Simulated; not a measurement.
# Te2Ni2, r2SCAN: a self-consistent calculation at fixed positions

Program: an electronic-structure code (development build), plane waves with its own PAW datasets. The cell is strained, with displaced atoms. It was generated, and needn't be a real material.

## Input

Lengths are in Å, energies in eV and positions fractional. Keys for the starting density, mixing and convergence are left out.

```yaml
crystal:
  lattice:
    - [1.942782, 3.323404, -0.079579]
    - [-1.974746, 3.341859, -0.072901]
    - [-0.009048, -0.119286, 5.286258]
  atoms:
    - { symbol: Te, position: [0.284127, 0.383783, 0.229419] }
    - { symbol: Te, position: [0.678756, 0.658988, 0.824847] }
    - { symbol: Ni, position: [0.022112, 0.993906, 0.027495] }
    - { symbol: Ni, position: [0.014452, 0.016539, 0.499622] }
kpoints:
  mp_grid: { grid: [5, 5, 4], shift: [0.0, 0.5, 0.5] }
magnetization:
  spin_polarized: false
scf:
  occupations: { method: fermi_dirac }
  lower_state_search: "off"
hamiltonian:
  pseudopotentials: { kind: paw }
  xc: r2scan
basis:
  ecutwfc: 500
```

## Result

- Free energy: -25679.5785 eV per cell, -6419.8946 eV per atom (its zero depends on the PAW datasets)
- Energy extrapolated to zero smearing: -25679.5422 eV per cell
- Valence electrons: 68
- k-points at the start of the run: 50
- Spin: not polarised

Electrons near each atom are the smooth valence density's integral over a sphere (radii in Å: Te 1.40, Ni 1.38). The spheres may overlap, only waves up to 11 Å⁻¹ are summed, and the values aren't ionic charges.

| Atom | Electrons |
|---|---|
| Te 1 | 14.40 |
| Te 2 | 14.31 |
| Ni 3 | 18.39 |
| Ni 4 | 17.63 |

Long-wave Fourier components of the smooth valence density, as the integral over the cell of the density times exp(-iG·r), in electrons:

| h k l | d, Å | Re | Im |
|---|---|---|---|
| 0 0 1 | 5.282 | 7.34 | -4.15 |
| 0 1 0 | 3.391 | 15.5 | 0.87 |
| 1 0 0 | 3.362 | 21.9 | -4.08 |
| 1 1 0 | 3.330 | 17.9 | -4.04 |
| 0 1 -1 | 2.880 | 9.50 | 4.62 |
| 1 1 -1 | 2.877 | -17.1 | 0.95 |
| 1 0 -1 | 2.871 | 14.0 | 5.83 |
| 0 1 1 | 2.828 | -15.6 | 4.44 |
| 1 0 1 | 2.804 | -18.2 | -1.95 |
| 1 1 1 | 2.761 | 11.3 | -3.25 |
| 0 0 2 | 2.641 | 11.9 | 0.34 |
| 1 1 -2 | 2.117 | 20.6 | 0.15 |
| 0 1 -2 | 2.104 | 33.1 | 5.45 |
| 1 0 -2 | 2.104 | 30.9 | 5.67 |

This state isn't known to be the ground state. Spin polarisation was switched off, and a magnetic state may lie much lower.
